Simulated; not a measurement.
# TlClO4, r2SCAN: a self-consistent calculation at fixed positions

Program: an electronic-structure code (development build), plane waves with its own PAW datasets. The cell matches entry 1010570 of the Crystallography Open Database, at 1.027 times its volume per atom.

## Input

Lengths are in Å, energies in eV and positions fractional. Keys for the starting density, mixing and convergence are left out.

```yaml
crystal:
  lattice:
    - [0.0, 3.83943, 3.83943]
    - [3.83943, 0.0, 3.83943]
    - [3.83943, 3.83943, 0.0]
  atoms:
    - { symbol: Tl, position: [0.5, 0.5, 0.5] }
    - { symbol: Cl, position: [0.0, 0.0, 0.0] }
    - { symbol: O, position: [0.127, 0.127, 0.127] }
    - { symbol: O, position: [0.619, 0.127, 0.127] }
    - { symbol: O, position: [0.127, 0.127, 0.619] }
    - { symbol: O, position: [0.127, 0.619, 0.127] }
kpoints:
  mp_grid: { grid: [4, 4, 4], shift: [0.0, 0.0, 0.0] }
magnetization:
  spin_polarized: false
scf:
  occupations: { method: fermi_dirac }
  lower_state_search: "off"
hamiltonian:
  pseudopotentials: { kind: paw }
  xc: r2scan
basis:
  ecutwfc: 500
```

## Result

- Free energy: -14804.5017 eV per cell, -2467.4169 eV per atom (its zero depends on the PAW datasets)
- Energy extrapolated to zero smearing: -14804.5017 eV per cell
- Valence electrons: 44
- k-points at the start of the run: 8
- Spin: not polarised

Electrons near each atom are the smooth valence density's integral over a sphere (radii in Å: Tl 1.40, Cl 1.28, O 0.95). The spheres may overlap, only waves up to 11 Å⁻¹ are summed, and the values aren't ionic charges.

| Atom | Electrons |
|---|---|
| Tl 1 | 11.08 |
| Cl 2 | 7.43 |
| O 3 | 5.53 |
| O 4 | 5.53 |
| O 5 | 5.53 |
| O 6 | 5.53 |

Long-wave Fourier components of the smooth valence density, as its integral over the cell times exp(-iG·r), in electrons:

| h k l | d, Å | Re | Im |
|---|---|---|---|
| 0 0 1 | 4.433 | 2.34 | -7.67 |
| 0 1 0 | 4.433 | 2.34 | -7.67 |
| 1 0 0 | 4.433 | 2.34 | -7.67 |
| 1 1 1 | 4.433 | 2.34 | 7.67 |
| 0 1 1 | 3.839 | 12.2 | 0.00 |
| 1 0 1 | 3.839 | 12.2 | 0.00 |
| 1 1 0 | 3.839 | 12.2 | 0.00 |
| 1 1 2 | 2.715 | 8.58 | 0.00 |
| 1 2 1 | 2.715 | 8.58 | 0.00 |
| 1 -1 0 | 2.715 | 8.58 | 0.00 |
| 2 1 1 | 2.715 | 8.58 | 0.00 |
| 0 1 -1 | 2.715 | 8.58 | 0.00 |
| 1 0 -1 | 2.715 | 8.58 | 0.00 |
| 0 2 1 | 2.315 | -8.20 | -5.05 |

This state isn't known to be the ground state.
